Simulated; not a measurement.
# O, PBE: a self-consistent calculation at fixed positions

Program: an electronic-structure code (development build), plane waves with its own PAW datasets. The system is an isolated atom, molecule or cluster in a periodic box.

## Input

Lengths are in Å, energies in eV and positions fractional. Keys for the starting density, mixing and convergence are left out.

```yaml
crystal:
  lattice:
    - [9.019109, 0.0, 0.0]
    - [0.0, 9.658645, 0.0]
    - [0.0, 0.0, 5.634821]
  atoms:
    - { symbol: O, position: [0.26359, 0.634702, 0.577648] }
kpoints:
  mp_grid: { grid: [1, 1, 1], shift: [0.0, 0.0, 0.0] }
magnetization:
  spin_polarized: false
scf:
  occupations: { method: fermi_dirac }
  lower_state_search: "off"
hamiltonian:
  pseudopotentials: { kind: paw }
  xc: pbe
basis:
  ecutwfc: 420
```

## Result

- Free energy: -560.3315 eV per cell, -560.3315 eV per atom (its zero depends on the PAW datasets)
- Energy extrapolated to zero smearing: -560.1405 eV per cell
- Valence electrons: 6
- k-points at the start of the run: 1
- Spin: not polarised

Electrons near each atom are the smooth valence density's integral over a sphere (radii in Å: O 0.95). The spheres may overlap, only waves up to 11 Å⁻¹ are summed, and the values aren't ionic charges.

| Atom | Electrons |
|---|---|
| O 1 | 5.00 |

Long-wave Fourier components of the smooth valence density, as its integral over the cell times exp(-iG·r), in electrons:

| h k l | d, Å | Re | Im |
|---|---|---|---|
| 0 1 0 | 9.659 | -3.83 | 4.32 |
| 1 0 0 | 9.019 | -0.49 | -5.72 |
| 1 1 0 | 6.592 | 4.44 | 3.30 |
| 1 -1 0 | 6.592 | -3.82 | 4.01 |
| 0 0 1 | 5.635 | -4.75 | 2.52 |
| 0 1 1 | 4.867 | 1.22 | -5.04 |
| 0 1 -1 | 4.867 | 4.86 | -1.82 |
| 0 2 0 | 4.829 | -0.63 | -5.13 |
| 1 0 1 | 4.779 | 2.80 | 4.34 |
| 1 0 -1 | 4.779 | -2.02 | 4.75 |
| 2 0 0 | 4.510 | -4.99 | 0.86 |
| 1 1 1 | 4.283 | -4.92 | -0.75 |
| 1 1 -1 | 4.283 | -2.14 | -4.50 |
| 1 -1 1 | 4.283 | 1.34 | -4.80 |

This state isn't known to be the ground state.
